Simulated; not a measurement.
# Cs2Lu2Cd2Se6, a composed functional: a self-consistent calculation at fixed positions

Program: an electronic-structure code (development build), plane waves with its own PAW datasets. The cell is a known structure type with other elements put in, at an estimated volume, with no exact symmetry. It was generated, and needn't be a real material.

## Input

Lengths are in Å, energies in eV and positions fractional. Keys for the starting density, mixing and convergence are left out.

```yaml
crystal:
  lattice:
    - [4.37452633, 0.08379454, -0.04514017]
    - [2.02848898, -8.13261605, 0.01788613]
    - [0.11855967, 0.05607831, -10.99797775]
  atoms:
    - { symbol: Cs, position: [0.752641, 0.514531, 0.254644] }
    - { symbol: Cs, position: [0.252177, 0.506787, 0.753016] }
    - { symbol: Lu, position: [0.958511, 0.016787, 0.503034] }
    - { symbol: Lu, position: [0.002014, 0.990101, 0.997174] }
    - { symbol: Cd, position: [0.449794, 0.079518, 0.245999] }
    - { symbol: Cd, position: [0.54268, 0.915095, 0.750233] }
    - { symbol: Se, position: [0.382164, 0.245178, 0.463528] }
    - { symbol: Se, position: [0.662335, 0.753008, 0.960409] }
    - { symbol: Se, position: [0.622579, 0.752048, 0.548559] }
    - { symbol: Se, position: [0.345773, 0.252825, 0.035359] }
    - { symbol: Se, position: [0.049219, 0.869575, 0.248381] }
    - { symbol: Se, position: [0.926241, 0.131578, 0.749494] }
kpoints:
  mp_grid: { grid: [4, 3, 2], shift: [0.0, 0.0, 0.5] }
magnetization:
  spin_polarized: false
scf:
  occupations: { method: cold, width: 0.0589 }
  lower_state_search: "off"
hamiltonian:
  pseudopotentials: { kind: paw }
  xc: { exchange: rpbe, correlation: pbe }
basis:
  ecutwfc: 420
```

## Result

- Free energy: -90241.6065 eV per cell, -7520.1339 eV per atom (its zero depends on the PAW datasets)
- Energy extrapolated to zero smearing: -90241.6065 eV per cell
- Valence electrons: 204
- k-points at the start of the run: 12
- Spin: not polarised

Electrons near each atom are the smooth valence density's integral over a sphere (radii in Å: Cs 1.40, Lu 1.40, Cd 1.40, Se 1.40). The spheres may overlap, only waves up to 11 Å⁻¹ are summed, and the values aren't ionic charges.

| Atom | Electrons |
|---|---|
| Cs 1 | 6.70 |
| Cs 2 | 6.71 |
| Lu 3 | 22.65 |
| Lu 4 | 22.66 |
| Cd 5 | 18.67 |
| Cd 6 | 18.75 |
| Se 7 | 15.02 |
| Se 8 | 15.04 |
| Se 9 | 15.02 |
| Se 10 | 14.96 |
| Se 11 | 15.03 |
| Se 12 | 15.04 |

Long-wave Fourier components of the smooth valence density, as its integral over the cell times exp(-iG·r), in electrons:

| h k l | d, Å | Re | Im |
|---|---|---|---|
| 0 0 1 | 10.996 | 0.81 | 2.44 |
| 0 1 0 | 8.170 | 85.3 | 0.47 |
| 0 1 -1 | 6.588 | 10.7 | 3.32 |
| 0 1 1 | 6.528 | -10.6 | 4.33 |
| 0 0 2 | 5.498 | 17.6 | -1.90 |
| 0 1 -2 | 4.581 | 4.21 | -2.20 |
| 0 1 2 | 4.541 | 6.17 | -4.58 |
| 1 0 0 | 4.264 | -0.59 | 6.74 |
| 1 1 0 | 4.183 | -8.42 | 5.66 |
| 0 2 0 | 4.085 | 11.1 | -1.91 |
| 1 0 1 | 4.006 | -14.3 | -6.56 |
| 1 0 -1 | 3.945 | 23.7 | -4.44 |
| 1 1 1 | 3.933 | 12.8 | 0.39 |
| 1 1 -1 | 3.887 | -20.0 | -2.45 |

This state isn't known to be the ground state.
